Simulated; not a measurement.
# Mg3Sb2, PBE: a self-consistent calculation at fixed positions

Program: an electronic-structure code (development build), plane waves with its own PAW datasets. The cell is a known structure type with other elements put in, at an estimated volume, with no exact symmetry. It was generated, and needn't be a real material.

## Input

Lengths are in Å, energies in eV and positions fractional. Keys for the starting density, mixing and convergence are left out.

```yaml
crystal:
  lattice:
    - [4.43771978, -0.0291745, 0.03998481]
    - [-2.24412531, 3.98829389, -0.00747381]
    - [0.06321509, 0.02285389, 6.97386841]
  atoms:
    - { symbol: Mg, position: [0.314598, 0.680086, 0.610889] }
    - { symbol: Mg, position: [0.619813, 0.363707, 0.367072] }
    - { symbol: Sb, position: [0.290307, 0.665311, 0.237385] }
    - { symbol: Sb, position: [0.715508, 0.42468, 0.786137] }
    - { symbol: Mg, position: [0.917298, 0.972255, 0.980785] }
kpoints:
  mp_grid: { grid: [5, 5, 3], shift: [0.5, 0.5, 0.5] }
magnetization:
  spin_polarized: false
scf:
  occupations: { method: fermi_dirac }
  lower_state_search: "off"
hamiltonian:
  pseudopotentials: { kind: paw }
  xc: pbe
basis:
  ecutwfc: 420
```

## Result

- Free energy: -18741.4318 eV per cell, -3748.2864 eV per atom (its zero depends on the PAW datasets)
- Energy extrapolated to zero smearing: -18741.4303 eV per cell
- Valence electrons: 60
- k-points at the start of the run: 38
- Spin: not polarised

Electrons near each atom are the smooth valence density's integral over a sphere (radii in Å: Mg 1.40, Sb 1.40). The spheres may overlap, only waves up to 11 Å⁻¹ are summed, and the values aren't ionic charges.

| Atom | Electrons |
|---|---|
| Mg 1 | 9.09 |
| Mg 2 | 9.03 |
| Sb 3 | 13.36 |
| Sb 4 | 13.35 |
| Mg 5 | 8.85 |

Long-wave Fourier components of the smooth valence density, as its integral over the cell times exp(-iG·r), in electrons:

| h k l | d, Å | Re | Im |
|---|---|---|---|
| 0 0 1 | 6.973 | -0.01 | -0.11 |
| 0 1 0 | 3.973 | -16.1 | 7.05 |
| 1 -1 0 | 3.896 | -8.54 | -2.14 |
| 1 0 0 | 3.853 | -7.04 | 2.15 |
| 0 0 2 | 3.486 | -11.1 | 4.77 |
| 0 1 1 | 3.462 | 15.0 | -1.59 |
| 0 1 -1 | 3.442 | 6.39 | 0.69 |
| 1 -1 1 | 3.419 | 16.7 | 4.03 |
| 1 0 1 | 3.400 | 0.40 | 10.3 |
| 1 -1 -1 | 3.383 | 2.95 | -0.78 |
| 1 0 -1 | 3.345 | 22.5 | 3.55 |
| 0 1 2 | 2.629 | 29.8 | -3.17 |
| 1 -1 2 | 2.615 | 27.6 | 10.6 |
| 0 1 -2 | 2.612 | 3.25 | 1.65 |

This state isn't known to be the ground state.
